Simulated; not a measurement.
# Cr2S4Li2ReN2F6, PBE: a self-consistent calculation at fixed positions

Program: an electronic-structure code (development build), plane waves with its own PAW datasets. The cell is a stack of two films. It was generated, and needn't be a real material.

## Input

Lengths are in Å, energies in eV and positions fractional. Keys for the starting density, mixing and convergence are left out.

```yaml
crystal:
  lattice:
    - [6.002104, -0.030888, 0.045645]
    - [-0.020881, 3.978219, 0.029509]
    - [0.087131, 0.083323, 11.595652]
  atoms:
    - { symbol: Cr, position: [0.319079, 0.649287, 0.204036] }
    - { symbol: Cr, position: [0.334146, 0.112711, 0.401921] }
    - { symbol: S, position: [0.587516, 0.67518, 0.040217] }
    - { symbol: S, position: [0.568509, 0.151884, 0.248679] }
    - { symbol: S, position: [0.123839, 0.083273, 0.123848] }
    - { symbol: S, position: [0.060855, 0.612714, 0.351045] }
    - { symbol: Li, position: [0.826383, 0.68386, 0.185806] }
    - { symbol: Li, position: [0.804157, 0.151581, 0.397361] }
    - { symbol: Re, position: [0.999204, 0.503479, 0.867893] }
    - { symbol: "N", position: [0.4928, 0.271982, 0.662018] }
    - { symbol: "N", position: [0.962026, 0.796938, 0.495609] }
    - { symbol: F, position: [0.494305, 0.751422, 0.4943] }
    - { symbol: F, position: [0.28559, 0.739165, 0.777044] }
    - { symbol: F, position: [0.748595, 0.742121, 0.768688] }
    - { symbol: F, position: [0.198699, 0.302147, 0.938627] }
    - { symbol: F, position: [0.753267, 0.256464, 0.928569] }
    - { symbol: F, position: [0.992358, 0.279663, 0.696876] }
kpoints:
  mp_grid: { grid: [3, 5, 2], shift: [0.5, 0.5, 0.0] }
magnetization:
  spin_polarized: false
scf:
  occupations: { method: fermi_dirac }
  lower_state_search: "off"
hamiltonian:
  pseudopotentials: { kind: paw }
  xc: pbe
basis:
  ecutwfc: 420
```

## Result

- Free energy: -27241.8930 eV per cell, -1602.4643 eV per atom (its zero depends on the PAW datasets)
- Energy extrapolated to zero smearing: -27241.4777 eV per cell
- Valence electrons: 125
- k-points at the start of the run: 16
- Spin: not polarised

Electrons near each atom are the smooth valence density's integral over a sphere (radii in Å: Cr 1.40, S 1.32, Li 1.40, Re 1.40, N 1.02, F 0.96). The spheres may overlap, only waves up to 11 Å⁻¹ are summed, and the values aren't ionic charges.

| Atom | Electrons |
|---|---|
| Cr 1 | 13.40 |
| Cr 2 | 13.05 |
| S 3 | 5.07 |
| S 4 | 5.40 |
| S 5 | 5.25 |
| S 6 | 5.48 |
| Li 7 | 3.07 |
| Li 8 | 3.04 |
| Re 9 | 14.14 |
| N 10 | 3.94 |
| N 11 | 4.37 |
| F 12 | 6.58 |
| F 13 | 6.55 |
| F 14 | 6.57 |
| F 15 | 6.87 |
| F 16 | 6.68 |
| F 17 | 6.52 |

Long-wave Fourier components of the smooth valence density, as its integral over the cell times exp(-iG·r), in electrons:

| h k l | d, Å | Re | Im |
|---|---|---|---|
| 0 0 1 | 11.594 | 5.41 | -0.56 |
| 1 0 0 | 6.001 | 2.84 | -16.4 |
| 0 0 2 | 5.797 | -10.5 | 20.7 |
| 1 0 1 | 5.363 | -3.90 | 21.5 |
| 1 0 -1 | 5.297 | 26.3 | -12.4 |
| 1 0 2 | 4.202 | 0.01 | 15.3 |
| 1 0 -2 | 4.138 | -4.59 | -4.98 |
| 0 1 0 | 3.978 | -10.1 | 3.77 |
| 0 0 3 | 3.865 | -13.2 | -4.70 |
| 0 1 1 | 3.780 | -11.3 | -14.4 |
| 0 1 -1 | 3.746 | -21.4 | 6.42 |
| 1 -1 0 | 3.332 | -11.7 | 6.84 |
| 0 1 2 | 3.303 | 16.9 | -10.6 |
| 1 1 0 | 3.300 | -9.74 | -6.84 |

This state isn't known to be the ground state.
